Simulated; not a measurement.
# Te2Lu2F2, PBE: a self-consistent calculation at fixed positions

Program: an electronic-structure code (development build), plane waves with its own PAW datasets. The cell is a known structure type with other elements put in, at an estimated volume. It was generated, and needn't be a real material.

## Input

Lengths are in Å, energies in eV and positions fractional. Keys for the starting density, mixing and convergence are left out.

```yaml
crystal:
  lattice:
    - [4.279384, 0.0, 0.0]
    - [-2.139692, 3.706061, 0.0]
    - [-2.139692, 1.235354, 8.839212]
  atoms:
    - { symbol: Te, position: [0.3911, 0.6089, 0.1733] }
    - { symbol: Te, position: [0.6089, 0.3911, 0.8267] }
    - { symbol: Lu, position: [0.5, 0.5, 0.5] }
    - { symbol: F, position: [0.1673, 0.8327, 0.5019] }
    - { symbol: F, position: [0.8327, 0.1673, 0.4981] }
    - { symbol: Lu, position: [0.0, 0.0, 0.0] }
kpoints:
  mp_grid: { grid: [5, 5, 2], shift: [0.0, 0.0, 0.5] }
magnetization:
  spin_polarized: false
scf:
  occupations: { method: fermi_dirac }
  lower_state_search: "off"
hamiltonian:
  pseudopotentials: { kind: paw }
  xc: pbe
total_charge: -2
basis:
  ecutwfc: 420
```

## Result

- Free energy: -45025.7078 eV per cell, -7504.2846 eV per atom (its zero depends on the PAW datasets)
- Energy extrapolated to zero smearing: -45025.6361 eV per cell
- Valence electrons: 98
- k-points at the start of the run: 15
- Spin: not polarised

Electrons near each atom are the smooth valence density's integral over a sphere (radii in Å: Te 1.40, Lu 1.40, F 0.96). The spheres may overlap, only waves up to 11 Å⁻¹ are summed, and the values aren't ionic charges.

| Atom | Electrons |
|---|---|
| Te 1 | 14.46 |
| Te 2 | 14.46 |
| Lu 3 | 22.93 |
| F 4 | 6.73 |
| F 5 | 6.73 |
| Lu 6 | 23.26 |

Long-wave Fourier components of the smooth valence density, as its integral over the cell times exp(-iG·r), in electrons:

| h k l | d, Å | Re | Im |
|---|---|---|---|
| 0 0 1 | 8.839 | 0.35 | 0.00 |
| 0 0 2 | 4.420 | 39.3 | 0.00 |
| 1 0 0 | 3.670 | -11.1 | 0.00 |
| 0 1 0 | 3.670 | -11.1 | 0.00 |
| 1 -1 -1 | 3.670 | -11.1 | 0.00 |
| 1 0 -1 | 3.569 | 36.1 | 0.00 |
| 1 -1 0 | 3.569 | 36.1 | 0.00 |
| 0 1 1 | 3.569 | 36.1 | 0.00 |
| 1 0 1 | 3.235 | 11.9 | 0.00 |
| 1 -1 -2 | 3.235 | 11.9 | 0.00 |
| 0 1 -1 | 3.235 | 11.9 | 0.00 |
| 1 0 -2 | 3.038 | 24.0 | 0.00 |
| 0 1 2 | 3.038 | 24.0 | 0.00 |
| 1 -1 1 | 3.038 | 24.0 | 0.00 |

This state isn't known to be the ground state.
